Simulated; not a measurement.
# S2CrCu, a composed functional: a self-consistent calculation at fixed positions

Program: an electronic-structure code (development build), plane waves with its own PAW datasets. The cell is strained, with displaced atoms. It was generated, and needn't be a real material.

## Input

Lengths are in Å, energies in eV and positions fractional. Keys for the starting density, mixing and convergence are left out.

```yaml
crystal:
  lattice:
    - [1.596843, 2.961891, -0.150043]
    - [-1.8103, 3.08513, -0.118678]
    - [-1.795645, 0.789995, 6.051844]
  atoms:
    - { symbol: S, position: [0.262487, 0.474551, 0.775889] }
    - { symbol: Cr, position: [0.846753, 0.270647, 0.578485], spin: 3.0 }
    - { symbol: S, position: [0.132059, 0.734638, 0.402035] }
    - { symbol: Cu, position: [0.011404, 0.990536, 0.004226], spin: 1.0 }
kpoints:
  mp_grid: { grid: [6, 6, 3], shift: [0, 0, 0] }
magnetization:
  spin_polarized: true
scf:
  occupations: { method: fermi_dirac }
hamiltonian:
  pseudopotentials: { kind: paw }
  xc:
    exchange: pbe
    correlation: pbe
    exx: { coeff: 0.397, omega: 0.134 }
basis:
  ecutwfc: 420
```

## Result

- Free energy: -11806.3711 eV per cell, -2951.5928 eV per atom (its zero depends on the PAW datasets)
- Energy extrapolated to zero smearing: -11806.3703 eV per cell
- Valence electrons: 45
- k-points at the start of the run: 56
- Spin: collinear
- Total spin moment of the cell: about 3.0 μB

Electrons near each atom are the smooth valence density's integral over a sphere (radii in Å: S 1.32, Cr 1.40, Cu 1.40). The spheres may overlap, only waves up to 11 Å⁻¹ are summed, and the values aren't ionic charges. The spin moments are the program's own, from other spheres that don't overlap.

| Atom | Electrons | Spin moment, μB |
|---|---|---|
| S 1 | 5.82 | -0.07 |
| Cr 2 | 14.07 | 2.67 |
| S 3 | 5.80 | -0.12 |
| Cu 4 | 18.55 | 0.01 |

Long-wave Fourier components of the smooth valence density, as the integral over the cell of the density times exp(-iG·r), in electrons:

| h k l | d, Å | Re | Im |
|---|---|---|---|
| 0 0 1 | 6.061 | 3.49 | 7.38 |
| 0 0 2 | 3.031 | 18.3 | -5.24 |
| 1 1 0 | 3.012 | 23.2 | -1.85 |
| 0 1 1 | 3.002 | 21.9 | 3.44 |
| 0 1 0 | 2.920 | 10.5 | -6.20 |
| 1 0 0 | 2.809 | 20.7 | 2.31 |
| 1 0 -1 | 2.790 | 10.6 | -7.43 |
| 1 1 1 | 2.781 | 8.60 | 5.80 |
| 1 1 -1 | 2.621 | 5.42 | 2.32 |
| 0 1 2 | 2.507 | 6.02 | -3.37 |
| 0 1 -1 | 2.370 | 8.88 | 8.56 |
| 1 0 1 | 2.361 | 5.89 | -4.82 |
| 1 0 -2 | 2.327 | 8.90 | 7.07 |
| 1 1 2 | 2.221 | 10.5 | -8.21 |

This state isn't known to be the ground state. A hybrid can settle in a wrong state on a partly filled d or f shell, so these values are doubtful.
